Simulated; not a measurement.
# Mn4Si8H4, PBEsol: a self-consistent calculation at fixed positions

Program: an electronic-structure code (development build), plane waves with its own PAW datasets. The cell is a known structure type with other elements put in, then strained and with its atoms displaced. It was generated, and needn't be a real material.

## Input

Lengths are in Å, energies in eV and positions fractional. Keys for the starting density, mixing and convergence are left out.

```yaml
crystal:
  lattice:
    - [11.910928, 0.02302, -0.108548]
    - [0.006196, 3.197387, 0.158659]
    - [-0.046342, 0.251667, 5.210087]
  atoms:
    - { symbol: Mn, position: [0.140013, 0.268357, 0.931717] }
    - { symbol: Mn, position: [0.358993, 0.785758, 0.473227] }
    - { symbol: Mn, position: [0.626405, 0.242381, 0.546999] }
    - { symbol: Mn, position: [0.861848, 0.747122, 0.047403] }
    - { symbol: Si, position: [0.819573, 0.245748, 0.284417] }
    - { symbol: Si, position: [0.688976, 0.752199, 0.797876] }
    - { symbol: Si, position: [0.310356, 0.237222, 0.195094] }
    - { symbol: Si, position: [0.191869, 0.743357, 0.696981] }
    - { symbol: Si, position: [0.927955, 0.256715, 0.812474] }
    - { symbol: Si, position: [0.572849, 0.71745, 0.308573] }
    - { symbol: Si, position: [0.43109, 0.268805, 0.69958] }
    - { symbol: Si, position: [0.06543, 0.800099, 0.206948] }
    - { symbol: H, position: [0.897393, 0.255907, 0.613157] }
    - { symbol: H, position: [0.600172, 0.740497, 0.143938] }
    - { symbol: H, position: [0.399614, 0.264002, 0.877442] }
    - { symbol: H, position: [0.10251, 0.730766, 0.38672] }
kpoints:
  mp_grid: { grid: [2, 6, 4], shift: [0.0, 0.0, 0.5] }
magnetization:
  spin_polarized: false
scf:
  occupations: { method: fermi_dirac, width: 0.0579 }
  lower_state_search: "off"
hamiltonian:
  pseudopotentials: { kind: paw }
  xc: pbesol
basis:
  ecutwfc: 420
```

## Result

- Free energy: -20479.0011 eV per cell, -1279.9376 eV per atom (its zero depends on the PAW datasets)
- Energy extrapolated to zero smearing: -20478.9105 eV per cell
- Valence electrons: 96
- k-points at the start of the run: 24
- Spin: not polarised

Electrons near each atom are the smooth valence density's integral over a sphere (radii in Å: Mn 1.40, Si 1.40, H 0.66). The spheres may overlap, only waves up to 11 Å⁻¹ are summed, and the values aren't ionic charges.

| Atom | Electrons |
|---|---|
| Mn 1 | 15.38 |
| Mn 2 | 15.47 |
| Mn 3 | 15.52 |
| Mn 4 | 15.65 |
| Si 5 | 3.75 |
| Si 6 | 3.56 |
| Si 7 | 3.58 |
| Si 8 | 3.92 |
| Si 9 | 4.26 |
| Si 10 | 4.60 |
| Si 11 | 4.41 |
| Si 12 | 4.07 |
| H 13 | 1.00 |
| H 14 | 1.12 |
| H 15 | 1.06 |
| H 16 | 1.05 |

Long-wave Fourier components of the smooth valence density, as its integral over the cell times exp(-iG·r), in electrons:

| h k l | d, Å | Re | Im |
|---|---|---|---|
| 1 0 0 | 11.909 | -0.57 | -0.89 |
| 2 0 0 | 5.955 | -7.52 | 0.11 |
| 0 0 1 | 5.191 | -0.97 | 3.10 |
| 1 0 -1 | 4.790 | 29.1 | 2.29 |
| 1 0 1 | 4.727 | 34.7 | 1.03 |
| 3 0 0 | 3.970 | -1.51 | 3.66 |
| 2 0 -1 | 3.949 | -12.8 | 1.29 |
| 2 0 1 | 3.878 | 9.62 | 0.75 |
| 0 1 0 | 3.186 | 1.30 | -0.21 |
| 3 0 -1 | 3.182 | -33.4 | -1.00 |
| 3 0 1 | 3.126 | -30.8 | -2.33 |
| 1 1 0 | 3.082 | -3.01 | 0.14 |
| 1 -1 0 | 3.074 | -1.56 | -1.91 |
| 4 0 0 | 2.977 | -43.0 | -3.26 |

This state isn't known to be the ground state.
